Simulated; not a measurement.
# LiBa2NiO6, PBE: a self-consistent calculation at fixed positions

Program: an electronic-structure code (development build), plane waves with its own PAW datasets. The cell is a known structure type with other elements put in, then strained and with its atoms displaced. It was generated, and needn't be a real material.

## Input

Lengths are in Å, energies in eV and positions fractional. Keys for the starting density, mixing and convergence are left out.

```yaml
crystal:
  lattice:
    - [-0.061646, 3.970841, 3.900468]
    - [4.003949, -0.01303, 3.851853]
    - [3.948978, 3.867254, 0.041941]
  atoms:
    - { symbol: Li, position: [0.502983, 0.494033, 0.494485] }
    - { symbol: Ba, position: [0.245089, 0.229097, 0.239104] }
    - { symbol: Ba, position: [0.742133, 0.748136, 0.752253] }
    - { symbol: Ni, position: [0.973657, 0.008618, 0.016534] }
    - { symbol: O, position: [0.788512, 0.199222, 0.234557] }
    - { symbol: O, position: [0.242141, 0.765471, 0.223748] }
    - { symbol: O, position: [0.225763, 0.772323, 0.768766] }
    - { symbol: O, position: [0.777168, 0.236676, 0.752429] }
    - { symbol: O, position: [0.224314, 0.245194, 0.779918] }
    - { symbol: O, position: [0.76643, 0.768519, 0.253191] }
kpoints:
  mp_grid: { grid: [4, 4, 4], shift: [0.0, 0.0, 0.5] }
magnetization:
  spin_polarized: false
scf:
  occupations: { method: fermi_dirac }
  lower_state_search: "off"
hamiltonian:
  pseudopotentials: { kind: paw }
  xc: pbe
basis:
  ecutwfc: 420
```

## Result

- Free energy: -21347.2809 eV per cell, -2134.7281 eV per atom (its zero depends on the PAW datasets)
- Energy extrapolated to zero smearing: -21347.0622 eV per cell
- Valence electrons: 77
- k-points at the start of the run: 32
- Spin: not polarised

Electrons near each atom are the smooth valence density's integral over a sphere (radii in Å: Li 1.40, Ba 1.40, Ni 1.38, O 0.95). The spheres may overlap, only waves up to 11 Å⁻¹ are summed, and the values aren't ionic charges.

| Atom | Electrons |
|---|---|
| Li 1 | 3.24 |
| Ba 2 | 7.46 |
| Ba 3 | 7.45 |
| Ni 4 | 20.04 |
| O 5 | 5.71 |
| O 6 | 5.54 |
| O 7 | 5.52 |
| O 8 | 5.58 |
| O 9 | 5.55 |
| O 10 | 5.63 |

Long-wave Fourier components of the smooth valence density, as its integral over the cell times exp(-iG·r), in electrons:

| h k l | d, Å | Re | Im |
|---|---|---|---|
| 1 0 0 | 4.617 | 17.6 | 2.43 |
| 0 1 0 | 4.540 | 18.0 | -0.69 |
| 1 1 1 | 4.524 | 16.0 | -0.23 |
| 0 0 1 | 4.458 | 16.5 | -1.65 |
| 0 1 1 | 4.006 | 17.1 | -4.80 |
| 1 0 1 | 3.924 | 16.8 | -1.21 |
| 1 1 0 | 3.854 | 16.9 | 0.47 |
| 1 -1 0 | 2.845 | 13.0 | 4.69 |
| 2 1 1 | 2.782 | 12.2 | 4.42 |
| 1 0 -1 | 2.779 | 12.1 | 1.47 |
| 1 2 1 | 2.776 | 12.7 | 1.14 |
| 1 1 2 | 2.763 | 12.0 | -2.86 |
| 0 1 -1 | 2.718 | 11.9 | 1.88 |
| 1 -1 -1 | 2.428 | 8.12 | 4.46 |

This state isn't known to be the ground state.
